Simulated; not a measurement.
# Ca4, PBE: a self-consistent calculation at fixed positions

Program: an electronic-structure code (development build), plane waves with its own PAW datasets. The cell is a known structure type with other elements put in, at an estimated volume. It was generated, and needn't be a real material.

## Input

Lengths are in Å, energies in eV and positions fractional. Keys for the starting density, mixing and convergence are left out.

```yaml
crystal:
  lattice:
    - [1.697014, 2.939313, 0.0]
    - [-1.697014, 2.939313, 0.0]
    - [0.0, 0.0, 10.991026]
  atoms:
    - { symbol: Ca, position: [0.0, 0.0, 0.0] }
    - { symbol: Ca, position: [0.0, 0.0, 0.5] }
    - { symbol: Ca, position: [0.33333, 0.33334, 0.75] }
    - { symbol: Ca, position: [0.66666, 0.66667, 0.25] }
kpoints:
  mp_grid: { grid: [6, 6, 2], shift: [0.0, 0.0, 0.5] }
magnetization:
  spin_polarized: false
scf:
  occupations: { method: fermi_dirac, width: 0.1012 }
  lower_state_search: "off"
hamiltonian:
  pseudopotentials: { kind: paw }
  xc: pbe
basis:
  ecutwfc: 420
```

## Result

- Free energy: -7265.4663 eV per cell, -1816.3666 eV per atom (its zero depends on the PAW datasets)
- Energy extrapolated to zero smearing: -7265.3922 eV per cell
- Valence electrons: 40
- k-points at the start of the run: 7
- Spin: not polarised

Electrons near each atom are the smooth valence density's integral over a sphere (radii in Å: Ca 1.40). The spheres may overlap, only waves up to 11 Å⁻¹ are summed, and the values aren't ionic charges.

| Atom | Electrons |
|---|---|
| Ca 1 | 8.59 |
| Ca 2 | 8.59 |
| Ca 3 | 8.59 |
| Ca 4 | 8.59 |

Long-wave Fourier components of the smooth valence density, as its integral over the cell times exp(-iG·r), in electrons:

| h k l | d, Å | Re | Im |
|---|---|---|---|
| 1 0 0 | 2.939 | 5.38 | 0.00 |
| 0 1 0 | 2.939 | 5.38 | 0.00 |
| 1 1 0 | 2.939 | 5.38 | 0.00 |
| 1 0 1 | 2.840 | 9.10 | 0.00 |
| 1 0 -1 | 2.840 | -9.10 | 0.00 |
| 0 1 1 | 2.840 | 9.10 | 0.00 |
| 0 1 -1 | 2.840 | -9.10 | 0.00 |
| 1 1 1 | 2.840 | -9.10 | 0.00 |
| 1 1 -1 | 2.840 | 9.10 | 0.00 |
| 0 0 4 | 2.748 | 20.5 | 0.00 |
| 1 0 2 | 2.592 | 14.8 | 0.00 |
| 1 0 -2 | 2.592 | 14.8 | 0.00 |
| 0 1 2 | 2.592 | 14.8 | 0.00 |
| 0 1 -2 | 2.592 | 14.8 | 0.00 |

This state isn't known to be the ground state.
